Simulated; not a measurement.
# Cr2Sr2O8, a composed functional: a self-consistent calculation at fixed positions

Program: an electronic-structure code (development build), plane waves with its own PAW datasets. The cell is a known structure type with other elements put in, then strained and with its atoms displaced. It was generated, and needn't be a real material.

## Input

Lengths are in Å, energies in eV and positions fractional. Keys for the starting density, mixing and convergence are left out.

```yaml
crystal:
  lattice:
    - [0.42812, 5.121889, 0.003913]
    - [5.567535, 0.014132, -0.006297]
    - [2.576201, -2.558696, -5.702067]
  atoms:
    - { symbol: Cr, position: [0.84002, 0.410052, 0.706132] }
    - { symbol: Cr, position: [0.131492, 0.616623, 0.280581] }
    - { symbol: Sr, position: [0.365965, 0.869557, 0.752246] }
    - { symbol: Sr, position: [0.62739, 0.14491, 0.248062] }
    - { symbol: O, position: [0.195328, 0.142677, 0.919415] }
    - { symbol: O, position: [0.689735, 0.454747, 0.909618] }
    - { symbol: O, position: [0.798123, 0.848971, 0.080367] }
    - { symbol: O, position: [0.298478, 0.521625, 0.110424] }
    - { symbol: O, position: [0.980943, 0.706872, 0.562685] }
    - { symbol: O, position: [0.569996, 0.230107, 0.557963] }
    - { symbol: O, position: [0.000315, 0.292542, 0.431752] }
    - { symbol: O, position: [0.426016, 0.780602, 0.439962] }
kpoints:
  mp_grid: { grid: [4, 4, 3], shift: [0.5, 0.5, 0.0] }
magnetization:
  spin_polarized: false
scf:
  occupations: { method: gaussian, width: 0.0153 }
  lower_state_search: "off"
hamiltonian:
  pseudopotentials: { kind: paw }
  xc: { exchange: r2scan, correlation: pbesol }
basis:
  ecutwfc: 500
```

## Result

- Free energy: -18456.3228 eV per cell, -1538.0269 eV per atom (its zero depends on the PAW datasets)
- Energy extrapolated to zero smearing: -18456.3228 eV per cell
- Valence electrons: 96
- k-points at the start of the run: 24
- Spin: not polarised

Electrons near each atom are the smooth valence density's integral over a sphere (radii in Å: Cr 1.40, Sr 1.40, O 0.95). The spheres may overlap, only waves up to 11 Å⁻¹ are summed, and the values aren't ionic charges.

| Atom | Electrons |
|---|---|
| Cr 1 | 13.67 |
| Cr 2 | 13.89 |
| Sr 3 | 8.18 |
| Sr 4 | 8.26 |
| O 5 | 5.53 |
| O 6 | 5.58 |
| O 7 | 5.59 |
| O 8 | 5.59 |
| O 9 | 5.59 |
| O 10 | 5.56 |
| O 11 | 5.57 |
| O 12 | 5.56 |

Long-wave Fourier components of the smooth valence density, as its integral over the cell times exp(-iG·r), in electrons:

| h k l | d, Å | Re | Im |
|---|---|---|---|
| 0 0 1 | 5.697 | -7.28 | -1.04 |
| 0 1 1 | 4.992 | 10.4 | -0.18 |
| 0 1 0 | 4.983 | -14.3 | 0.35 |
| 1 0 -1 | 4.674 | 6.23 | 0.36 |
| 1 0 0 | 4.668 | 5.12 | 1.46 |
| 1 1 0 | 3.935 | 0.49 | -0.02 |
| 1 -1 -1 | 3.611 | 1.96 | -0.28 |
| 1 1 1 | 3.238 | 29.8 | 1.04 |
| 1 1 -1 | 3.237 | -30.5 | 0.62 |
| 0 1 2 | 3.137 | 9.64 | 0.91 |
| 0 1 -1 | 3.130 | -5.80 | -0.41 |
| 1 -1 -2 | 3.054 | 27.8 | 1.64 |
| 1 0 -2 | 3.053 | -11.6 | 1.25 |
| 1 0 1 | 3.048 | -12.6 | -2.26 |

This state isn't known to be the ground state.
